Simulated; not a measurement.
# Zn8Sb8, r2SCAN: a self-consistent calculation at fixed positions

Program: an electronic-structure code (development build), plane waves with its own PAW datasets. The cell is strained, with displaced atoms. It was generated, and needn't be a real material.

## Input

Lengths are in Å, energies in eV and positions fractional. Keys for the starting density, mixing and convergence are left out.

```yaml
crystal:
  lattice:
    - [6.16283, -0.018126, 0.028073]
    - [-0.022566, 7.738263, -0.130164]
    - [0.036638, -0.136453, 8.072135]
  atoms:
    - { symbol: Zn, position: [0.453857, 0.133113, 0.932502] }
    - { symbol: Zn, position: [0.009231, 0.882169, 0.366912] }
    - { symbol: Zn, position: [0.957793, 0.364899, 0.161789] }
    - { symbol: Zn, position: [0.544544, 0.592913, 0.657386] }
    - { symbol: Zn, position: [0.542363, 0.898293, 0.128704] }
    - { symbol: Zn, position: [0.967012, 0.06319, 0.686365] }
    - { symbol: Zn, position: [0.105081, 0.652942, 0.879786] }
    - { symbol: Zn, position: [0.440036, 0.393446, 0.371836] }
    - { symbol: Sb, position: [0.080356, 0.04572, 0.127726] }
    - { symbol: Sb, position: [0.345402, 0.926053, 0.634146] }
    - { symbol: Sb, position: [0.595129, 0.443647, 0.874872] }
    - { symbol: Sb, position: [0.840274, 0.614118, 0.383837] }
    - { symbol: Sb, position: [0.874458, 0.942495, 0.892471] }
    - { symbol: Sb, position: [0.632283, 0.076763, 0.409811] }
    - { symbol: Sb, position: [0.350647, 0.58594, 0.081195] }
    - { symbol: Sb, position: [0.156731, 0.381922, 0.56919] }
kpoints:
  mp_grid: { grid: [3, 3, 3], shift: [0.5, 0.0, 0.0] }
magnetization:
  spin_polarized: false
scf:
  occupations: { method: gaussian, width: 0.2838 }
  lower_state_search: "off"
hamiltonian:
  pseudopotentials: { kind: paw }
  xc: r2scan
basis:
  ecutwfc: 500
```

## Result

- Free energy: -78591.1245 eV per cell, -4911.9453 eV per atom (its zero depends on the PAW datasets)
- Energy extrapolated to zero smearing: -78591.0977 eV per cell
- Valence electrons: 216
- k-points at the start of the run: 14
- Spin: not polarised

Electrons near each atom are the smooth valence density's integral over a sphere (radii in Å: Zn 1.40, Sb 1.40). The spheres may overlap, only waves up to 11 Å⁻¹ are summed, and the values aren't ionic charges.

| Atom | Electrons |
|---|---|
| Zn 1 | 11.16 |
| Zn 2 | 11.55 |
| Zn 3 | 11.07 |
| Zn 4 | 11.50 |
| Zn 5 | 11.22 |
| Zn 6 | 11.83 |
| Zn 7 | 11.30 |
| Zn 8 | 11.29 |
| Sb 9 | 13.46 |
| Sb 10 | 13.15 |
| Sb 11 | 13.52 |
| Sb 12 | 13.21 |
| Sb 13 | 13.77 |
| Sb 14 | 13.16 |
| Sb 15 | 13.43 |
| Sb 16 | 13.13 |

Long-wave Fourier components of the smooth valence density, as its integral over the cell times exp(-iG·r), in electrons:

| h k l | d, Å | Re | Im |
|---|---|---|---|
| 0 0 1 | 8.069 | 4.73 | -0.81 |
| 0 1 0 | 7.735 | 8.38 | 4.37 |
| 1 0 0 | 6.163 | -0.74 | -4.67 |
| 0 1 -1 | 5.680 | 7.01 | 2.99 |
| 0 1 1 | 5.492 | 1.43 | 4.48 |
| 1 0 1 | 4.919 | 4.09 | -11.2 |
| 1 0 -1 | 4.877 | -8.67 | 3.77 |
| 1 -1 0 | 4.833 | 18.5 | 2.80 |
| 1 1 0 | 4.807 | 15.6 | 11.5 |
| 1 -1 1 | 4.198 | -2.69 | 11.8 |
| 1 1 -1 | 4.155 | 12.5 | -13.1 |
| 1 1 1 | 4.104 | 17.3 | 16.7 |
| 1 -1 -1 | 4.096 | -7.41 | -2.47 |
| 0 0 2 | 4.034 | 9.63 | 5.05 |

This state isn't known to be the ground state.
